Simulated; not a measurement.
# AuNd3N, PBE: a self-consistent calculation at fixed positions

Program: an electronic-structure code (development build), plane waves with its own PAW datasets. The cell is a known structure type with other elements put in, then strained and with its atoms displaced. It was generated, and needn't be a real material.

## Input

Lengths are in Å, energies in eV and positions fractional. Keys for the starting density, mixing and convergence are left out.

```yaml
crystal:
  lattice:
    - [4.921945, 0.000943, -0.006424]
    - [0.000943, 4.959013, 0.010664]
    - [-0.006424, 0.010664, 4.933121]
  atoms:
    - { symbol: Au, position: [0.961361, 0.011484, 0.980692] }
    - { symbol: Nd, position: [0.509278, 0.478779, 0.038637] }
    - { symbol: Nd, position: [0.991418, 0.508655, 0.526168] }
    - { symbol: Nd, position: [0.532365, 0.033696, 0.461286] }
    - { symbol: "N", position: [0.520788, 0.523224, 0.528204] }
kpoints:
  mp_grid: { grid: [4, 4, 4], shift: [0.5, 0.0, 0.5] }
magnetization:
  spin_polarized: false
scf:
  occupations: { method: fermi_dirac }
  lower_state_search: "off"
hamiltonian:
  pseudopotentials: { kind: paw }
  xc: pbe
basis:
  ecutwfc: 420
```

## Result

- Free energy: -35525.6733 eV per cell, -7105.1347 eV per atom (its zero depends on the PAW datasets)
- Energy extrapolated to zero smearing: -35524.8884 eV per cell
- Valence electrons: 66
- k-points at the start of the run: 32
- Spin: not polarised

Electrons near each atom are the smooth valence density's integral over a sphere (radii in Å: Au 1.40, Nd 1.40, N 1.02). The spheres may overlap, only waves up to 11 Å⁻¹ are summed, and the values aren't ionic charges.

| Atom | Electrons |
|---|---|
| Au 1 | 17.75 |
| Nd 2 | 11.63 |
| Nd 3 | 11.62 |
| Nd 4 | 11.63 |
| N 5 | 4.82 |

Long-wave Fourier components of the smooth valence density, as its integral over the cell times exp(-iG·r), in electrons:

| h k l | d, Å | Re | Im |
|---|---|---|---|
| 0 1 0 | 4.959 | 1.06 | -3.50 |
| 0 0 1 | 4.933 | 1.28 | -0.58 |
| 1 0 0 | 4.922 | 0.97 | 7.63 |
| 0 1 1 | 3.505 | 8.98 | -1.62 |
| 1 1 0 | 3.494 | 9.66 | 4.92 |
| 1 -1 0 | 3.493 | 8.58 | 1.72 |
| 0 1 -1 | 3.490 | 10.4 | -1.02 |
| 1 0 -1 | 3.489 | 8.78 | -4.72 |
| 1 0 1 | 3.480 | 8.67 | 7.00 |
| 1 -1 -1 | 2.857 | 25.7 | 2.08 |
| 1 1 1 | 2.853 | 25.8 | 1.58 |
| 1 1 -1 | 2.850 | 24.4 | 0.07 |
| 1 -1 1 | 2.844 | 24.3 | 3.85 |
| 0 2 0 | 2.479 | 26.4 | -3.43 |

This state isn't known to be the ground state.
